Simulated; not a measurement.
# Sr2TlNbO6, HSE06: a self-consistent calculation at fixed positions

Program: an electronic-structure code (development build), plane waves with its own PAW datasets. The cell is a known structure type with other elements put in, at an estimated volume. It was generated, and needn't be a real material.

## Input

Lengths are in Å, energies in eV and positions fractional. Keys for the starting density, mixing and convergence are left out.

```yaml
crystal:
  lattice:
    - [0.0, 4.134753, 4.134753]
    - [4.134753, 0.0, 4.134753]
    - [4.134753, 4.134753, 0.0]
  atoms:
    - { symbol: Sr, position: [0.25, 0.25, 0.25] }
    - { symbol: Sr, position: [0.75, 0.75, 0.75] }
    - { symbol: Tl, position: [0.0, 0.0, 0.0] }
    - { symbol: Nb, position: [0.5, 0.5, 0.5] }
    - { symbol: O, position: [0.7451, 0.2549, 0.2549] }
    - { symbol: O, position: [0.2549, 0.7451, 0.2549] }
    - { symbol: O, position: [0.2549, 0.7451, 0.7451] }
    - { symbol: O, position: [0.7451, 0.2549, 0.7451] }
    - { symbol: O, position: [0.2549, 0.2549, 0.7451] }
    - { symbol: O, position: [0.7451, 0.7451, 0.2549] }
kpoints:
  mp_grid: { grid: [2, 2, 2], shift: [0, 0, 0] }
magnetization:
  spin_polarized: false
scf:
  occupations: { method: fermi_dirac }
hamiltonian:
  pseudopotentials: { kind: paw }
  xc: hse06
basis:
  ecutwfc: 420
```

## Result

The hybrid ran on the mesh above. Its free energy and density were then corrected to a 4×4×4 mesh, by adding the change that a PBE run showed between the two meshes.

- Free energy: -26506.2664 eV per cell, -2650.6266 eV per atom (its zero depends on the PAW datasets)
- Valence electrons: 82
- k-points at the start of the run: 3
- Spin: not polarised

Electrons near each atom are the smooth valence density's integral over a sphere (radii in Å: Sr 1.40, Tl 1.40, Nb 1.40, O 0.95). The spheres may overlap, only waves up to 11 Å⁻¹ are summed, and the values aren't ionic charges.

| Atom | Electrons |
|---|---|
| Sr 1 | 7.92 |
| Sr 2 | 7.92 |
| Tl 3 | 11.75 |
| Nb 4 | 11.70 |
| O 5 | 5.75 |
| O 6 | 5.75 |
| O 7 | 5.75 |
| O 8 | 5.75 |
| O 9 | 5.75 |
| O 10 | 5.75 |

Long-wave Fourier components of the smooth valence density, as its integral over the cell times exp(-iG·r), in electrons:

| h k l | d, Å | Re | Im |
|---|---|---|---|
| 0 0 1 | 4.774 | -0.75 | 0.00 |
| 0 1 0 | 4.774 | -0.75 | 0.00 |
| 1 0 0 | 4.774 | -0.75 | 0.00 |
| 1 1 1 | 4.774 | -0.75 | 0.00 |
| 0 1 1 | 4.135 | 15.7 | 0.00 |
| 1 0 1 | 4.135 | 15.7 | 0.00 |
| 1 1 0 | 4.135 | 15.7 | 0.00 |
| 0 1 -1 | 2.924 | 13.1 | 0.00 |
| 1 0 -1 | 2.924 | 13.1 | 0.00 |
| 1 1 2 | 2.924 | 13.1 | 0.00 |
| 1 2 1 | 2.924 | 13.1 | 0.00 |
| 1 -1 0 | 2.924 | 13.1 | 0.00 |
| 2 1 1 | 2.924 | 13.1 | 0.00 |
| 0 1 2 | 2.493 | 0.64 | 0.00 |

This state isn't known to be the ground state.
